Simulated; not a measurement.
# IrSn, r2SCAN: a self-consistent calculation at fixed positions

Program: an electronic-structure code (development build), plane waves with its own PAW datasets. The cell is a known structure type with other elements put in, then strained and with its atoms displaced. It was generated, and needn't be a real material.

## Input

Lengths are in Å, energies in eV and positions fractional. Keys for the starting density, mixing and convergence are left out.

```yaml
crystal:
  lattice:
    - [3.281929, 0.012073, -0.01368]
    - [0.012073, 3.270349, -0.01409]
    - [-0.01368, -0.01409, 3.320529]
  atoms:
    - { symbol: Ir, position: [0.513416, 0.489342, 0.504707] }
    - { symbol: Sn, position: [0.955167, 0.95872, 0.982261] }
kpoints:
  mp_grid: { grid: [6, 6, 5], shift: [0.5, 0.5, 0.5] }
magnetization:
  spin_polarized: false
scf:
  occupations: { method: fermi_dirac }
  lower_state_search: "off"
hamiltonian:
  pseudopotentials: { kind: paw }
  xc: r2scan
basis:
  ecutwfc: 500
```

## Result

- Free energy: -17986.9948 eV per cell, -8993.4974 eV per atom (its zero depends on the PAW datasets)
- Energy extrapolated to zero smearing: -17986.9643 eV per cell
- Valence electrons: 31
- k-points at the start of the run: 90
- Spin: not polarised

Electrons near each atom are the smooth valence density's integral over a sphere (radii in Å: Ir 1.40, Sn 1.40). The spheres may overlap, only waves up to 11 Å⁻¹ are summed, and the values aren't ionic charges.

| Atom | Electrons |
|---|---|
| Ir 1 | 16.01 |
| Sn 2 | 12.38 |

Long-wave Fourier components of the smooth valence density, as the integral over the cell of the density times exp(-iG·r), in electrons:

| h k l | d, Å | Re | Im |
|---|---|---|---|
| 0 0 1 | 3.320 | -2.21 | 1.33 |
| 1 0 0 | 3.282 | -2.44 | 3.39 |
| 0 1 0 | 3.270 | -2.40 | 1.53 |
| 1 0 -1 | 2.344 | 13.6 | 0.66 |
| 0 1 -1 | 2.340 | 13.6 | 1.65 |
| 1 1 0 | 2.325 | 12.7 | 3.08 |
| 1 0 1 | 2.325 | 13.1 | 1.55 |
| 0 1 1 | 2.320 | 13.1 | 2.53 |
| 1 -1 0 | 2.308 | 13.4 | -0.96 |
| 1 1 -1 | 1.915 | -0.73 | 2.00 |
| 1 -1 1 | 1.895 | -0.21 | 1.57 |
| 1 -1 -1 | 1.895 | -0.23 | 0.19 |
| 1 1 1 | 1.894 | -1.23 | 3.19 |
| 0 0 2 | 1.660 | 7.66 | 0.65 |

This state isn't known to be the ground state.
